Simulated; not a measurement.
# K2NaAlF6, a composed functional: a self-consistent calculation at fixed positions

Program: an electronic-structure code (development build), plane waves with its own PAW datasets. The cell matches entry 9009341 of the Crystallography Open Database, at 1.001 times its volume per atom.

## Input

Lengths are in Å, energies in eV and positions fractional. Keys for the starting density, mixing and convergence are left out.

```yaml
crystal:
  lattice:
    - [0.0, 4.058864, 4.058864]
    - [4.058864, 0.0, 4.058864]
    - [4.058864, 4.058864, 0.0]
  atoms:
    - { symbol: K, position: [0.25, 0.25, 0.25] }
    - { symbol: K, position: [0.75, 0.75, 0.75] }
    - { symbol: Na, position: [0.5, 0.5, 0.5] }
    - { symbol: Al, position: [0.0, 0.0, 0.0] }
    - { symbol: F, position: [0.7775, 0.2225, 0.2225] }
    - { symbol: F, position: [0.2225, 0.7775, 0.2225] }
    - { symbol: F, position: [0.2225, 0.7775, 0.7775] }
    - { symbol: F, position: [0.7775, 0.2225, 0.7775] }
    - { symbol: F, position: [0.2225, 0.2225, 0.7775] }
    - { symbol: F, position: [0.7775, 0.7775, 0.2225] }
kpoints:
  mp_grid: { grid: [4, 4, 4], shift: [0.0, 0.0, 0.0] }
magnetization:
  spin_polarized: false
scf:
  occupations: { method: fermi_dirac }
  lower_state_search: "off"
hamiltonian:
  pseudopotentials: { kind: paw }
  xc: { exchange: { pbe: 0.12, slater: 0.88 }, correlation: pbe }
basis:
  ecutwfc: 420
```

## Result

- Free energy: -9668.4933 eV per cell, -966.8493 eV per atom (its zero depends on the PAW datasets)
- Energy extrapolated to zero smearing: -9668.4933 eV per cell
- Valence electrons: 72
- k-points at the start of the run: 8
- Spin: not polarised

Electrons near each atom are the smooth valence density's integral over a sphere (radii in Å: K 1.40, Na 1.40, Al 1.40, F 0.96). The spheres may overlap, only waves up to 11 Å⁻¹ are summed, and the values aren't ionic charges.

| Atom | Electrons |
|---|---|
| K 1 | 7.82 |
| K 2 | 7.82 |
| Na 3 | 8.53 |
| Al 4 | 4.86 |
| F 5 | 6.72 |
| F 6 | 6.72 |
| F 7 | 6.72 |
| F 8 | 6.72 |
| F 9 | 6.72 |
| F 10 | 6.72 |

Long-wave Fourier components of the smooth valence density, as its integral over the cell times exp(-iG·r), in electrons:

| h k l | d, Å | Re | Im |
|---|---|---|---|
| 0 0 1 | 4.687 | 0.29 | 0.00 |
| 0 1 0 | 4.687 | 0.29 | 0.00 |
| 1 0 0 | 4.687 | 0.29 | 0.00 |
| 1 1 1 | 4.687 | 0.29 | 0.00 |
| 0 1 1 | 4.059 | 8.99 | 0.00 |
| 1 0 1 | 4.059 | 8.99 | 0.00 |
| 1 1 0 | 4.059 | 8.99 | 0.00 |
| 0 1 -1 | 2.870 | 7.07 | 0.00 |
| 1 0 -1 | 2.870 | 7.07 | 0.00 |
| 1 1 2 | 2.870 | 7.07 | 0.00 |
| 1 2 1 | 2.870 | 7.07 | 0.00 |
| 1 -1 0 | 2.870 | 7.07 | 0.00 |
| 2 1 1 | 2.870 | 7.07 | 0.00 |
| 0 1 2 | 2.448 | -7.41 | 0.00 |

This state isn't known to be the ground state.
